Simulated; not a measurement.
# Gd2Mo2C3, PBE: a self-consistent calculation at fixed positions

Program: an electronic-structure code (development build), plane waves with its own PAW datasets. The cell matches entry 8102897 of the Crystallography Open Database, at 1.045 times its volume per atom.

## Input

Lengths are in Å, energies in eV and positions fractional. Keys for the starting density, mixing and convergence are left out.

```yaml
crystal:
  lattice:
    - [0.0, 3.407008, 0.0]
    - [6.022515, -1.703504, 0.0]
    - [2.292371, 0.0, -5.371789]
  atoms:
    - { symbol: Gd, position: [0.39147, 0.78294, 0.81937] }
    - { symbol: Gd, position: [0.60853, 0.21706, 0.18063] }
    - { symbol: Mo, position: [0.15766, 0.31532, 0.6741] }
    - { symbol: Mo, position: [0.84234, 0.68468, 0.3259] }
    - { symbol: C, position: [0.2512, 0.5024, 0.268] }
    - { symbol: C, position: [0.7488, 0.4976, 0.732] }
    - { symbol: C, position: [0.0, 0.0, 0.0] }
kpoints:
  mp_grid: { grid: [6, 3, 4], shift: [0.0, 0.0, 0.0] }
magnetization:
  spin_polarized: false
scf:
  occupations: { method: fermi_dirac }
  lower_state_search: "off"
hamiltonian:
  pseudopotentials: { kind: paw }
  xc: pbe
basis:
  ecutwfc: 420
```

## Result

- Free energy: -29317.1662 eV per cell, -4188.1666 eV per atom (its zero depends on the PAW datasets)
- Energy extrapolated to zero smearing: -29316.3881 eV per cell
- Valence electrons: 76
- k-points at the start of the run: 38
- Spin: not polarised

Electrons near each atom are the smooth valence density's integral over a sphere (radii in Å: Gd 1.40, Mo 1.40, C 1.06). The spheres may overlap, only waves up to 11 Å⁻¹ are summed, and the values aren't ionic charges.

| Atom | Electrons |
|---|---|
| Gd 1 | 15.92 |
| Gd 2 | 15.92 |
| Mo 3 | 12.89 |
| Mo 4 | 12.89 |
| C 5 | 3.83 |
| C 6 | 3.83 |
| C 7 | 3.77 |

Long-wave Fourier components of the smooth valence density, as its integral over the cell times exp(-iG·r), in electrons:

| h k l | d, Å | Re | Im |
|---|---|---|---|
| 0 1 0 | 5.539 | -6.54 | 0.00 |
| 0 0 1 | 5.372 | 4.81 | 0.00 |
| 0 1 1 | 4.947 | 3.20 | 0.00 |
| 0 1 -1 | 3.268 | 14.5 | 0.00 |
| 1 0 0 | 3.256 | -5.70 | 0.00 |
| 1 -1 0 | 3.256 | -5.70 | 0.00 |
| 0 2 1 | 2.985 | -19.2 | 0.00 |
| 1 0 1 | 2.939 | 10.1 | 0.00 |
| 1 -1 -1 | 2.939 | 10.1 | 0.00 |
| 0 1 2 | 2.906 | -18.8 | 0.00 |
| 0 2 0 | 2.770 | -20.9 | 0.00 |
| 0 0 2 | 2.686 | -22.0 | 0.00 |
| 1 0 -1 | 2.652 | -24.1 | 0.00 |
| 1 -1 1 | 2.652 | -24.1 | 0.00 |

This state isn't known to be the ground state.
